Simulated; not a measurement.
# Pd2SnTm, r2SCAN: a self-consistent calculation at fixed positions

Program: an electronic-structure code (development build), plane waves with its own PAW datasets. The cell is a slab in vacuum. It was generated, and needn't be a real material.

## Input

Lengths are in Å, energies in eV and positions fractional. Keys for the starting density, mixing and convergence are left out.

```yaml
crystal:
  lattice:
    - [5.00642, 0.0, 0.0]
    - [2.450507, -4.164507, 0.0]
    - [0.0, 0.0, 15.919215]
  atoms:
    - { symbol: Pd, position: [0.288384, 0.300406, 0.033415] }
    - { symbol: Pd, position: [0.993286, 0.917549, 0.1413] }
    - { symbol: Sn, position: [0.326653, 0.274951, 0.208497] }
    - { symbol: Tm, position: [0.632001, 0.612728, 0.090063] }
kpoints:
  mp_grid: { grid: [4, 4, 1], shift: [0.5, 0.5, 0.0] }
magnetization:
  spin_polarized: false
scf:
  occupations: { method: fermi_dirac }
  lower_state_search: standard
hamiltonian:
  pseudopotentials: { kind: paw }
  xc: r2scan
basis:
  ecutwfc: 500
```

## Result

- Free energy: -32931.9365 eV per cell, -8232.9841 eV per atom (its zero depends on the PAW datasets)
- Energy extrapolated to zero smearing: -32931.7561 eV per cell
- Valence electrons: 73
- k-points at the start of the run: 8
- Spin: not polarised

Electrons near each atom are the smooth valence density's integral over a sphere (radii in Å: Pd 1.40, Sn 1.40, Tm 1.40). The spheres may overlap, only waves up to 11 Å⁻¹ are summed, and the values aren't ionic charges.

| Atom | Electrons |
|---|---|
| Pd 1 | 17.19 |
| Pd 2 | 17.18 |
| Sn 3 | 12.09 |
| Tm 4 | 20.83 |

Long-wave Fourier components of the smooth valence density, as its integral over the cell times exp(-iG·r), in electrons:

| h k l | d, Å | Re | Im |
|---|---|---|---|
| 0 0 1 | 15.919 | 51.0 | -42.8 |
| 0 0 2 | 7.960 | 9.99 | -49.2 |
| 0 0 3 | 5.306 | -11.8 | -28.0 |
| 1 0 0 | 4.315 | -6.24 | -9.02 |
| 1 1 0 | 4.267 | -7.65 | 3.10 |
| 1 0 1 | 4.165 | -9.90 | -3.31 |
| 1 0 -1 | 4.165 | -2.00 | -4.98 |
| 0 1 0 | 4.165 | -7.43 | -4.64 |
| 1 1 1 | 4.121 | -2.23 | -0.89 |
| 1 1 -1 | 4.121 | -9.28 | -2.37 |
| 0 1 1 | 4.029 | -9.15 | -0.99 |
| 0 1 -1 | 4.029 | -7.86 | -1.60 |
| 0 0 4 | 3.980 | -10.1 | -10.3 |
| 1 0 2 | 3.793 | -4.32 | 1.79 |

This state isn't known to be the ground state.
